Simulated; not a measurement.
# As2Mn2Rb2, r2SCAN: a self-consistent calculation at fixed positions

Program: an electronic-structure code (development build), plane waves with its own PAW datasets. The cell is disordered. It was generated, and needn't be a real material.

## Input

Lengths are in Å, energies in eV and positions fractional. Keys for the starting density, mixing and convergence are left out.

```yaml
crystal:
  lattice:
    - [5.181676, -0.078795, 0.144218]
    - [0.453626, 5.699278, 0.398299]
    - [-0.109157, 0.609634, 5.915364]
  atoms:
    - { symbol: As, position: [0.799084, 0.893688, 0.643118] }
    - { symbol: As, position: [0.246426, 0.584864, 0.088894] }
    - { symbol: Mn, position: [0.64299, 0.209836, 0.900688] }
    - { symbol: Mn, position: [0.245851, 0.504134, 0.677579] }
    - { symbol: Rb, position: [0.288586, 0.013112, 0.34141] }
    - { symbol: Rb, position: [0.752331, 0.476731, 0.367133] }
kpoints:
  mp_grid: { grid: [4, 3, 3], shift: [0.5, 0.0, 0.5] }
magnetization:
  spin_polarized: false
scf:
  occupations: { method: cold, width: 0.1497 }
  lower_state_search: "off"
hamiltonian:
  pseudopotentials: { kind: paw }
  xc: r2scan
basis:
  ecutwfc: 500
```

## Result

- Free energy: -24083.1307 eV per cell, -4013.8551 eV per atom (its zero depends on the PAW datasets)
- Energy extrapolated to zero smearing: -24083.1360 eV per cell
- Valence electrons: 78
- k-points at the start of the run: 18
- Spin: not polarised

Electrons near each atom are the smooth valence density's integral over a sphere (radii in Å: As 1.40, Mn 1.40, Rb 1.40). The spheres may overlap, only waves up to 11 Å⁻¹ are summed, and the values aren't ionic charges.

| Atom | Electrons |
|---|---|
| As 1 | 13.84 |
| As 2 | 13.88 |
| Mn 3 | 13.88 |
| Mn 4 | 13.94 |
| Rb 5 | 7.55 |
| Rb 6 | 7.57 |

Long-wave Fourier components of the smooth valence density, as the integral over the cell of the density times exp(-iG·r), in electrons:

| h k l | d, Å | Re | Im |
|---|---|---|---|
| 0 0 1 | 5.862 | -0.51 | 12.3 |
| 0 1 0 | 5.636 | -10.9 | 0.86 |
| 1 0 0 | 5.173 | -5.09 | -3.29 |
| 0 1 1 | 4.457 | -3.34 | -5.17 |
| 1 1 0 | 3.942 | 7.68 | 31.9 |
| 1 0 -1 | 3.885 | 2.69 | -4.66 |
| 1 0 1 | 3.872 | -17.4 | -5.44 |
| 0 1 -1 | 3.757 | -8.94 | -11.0 |
| 1 -1 0 | 3.692 | -9.27 | 12.4 |
| 1 1 1 | 3.462 | -13.0 | 8.77 |
| 1 -1 -1 | 3.297 | -2.83 | -3.56 |
| 1 1 -1 | 3.108 | 35.8 | 9.89 |
| 1 -1 1 | 2.976 | -29.2 | 5.06 |
| 0 0 2 | 2.931 | -3.13 | -9.02 |

This state isn't known to be the ground state. Spin polarisation was switched off, and a magnetic state may lie much lower.
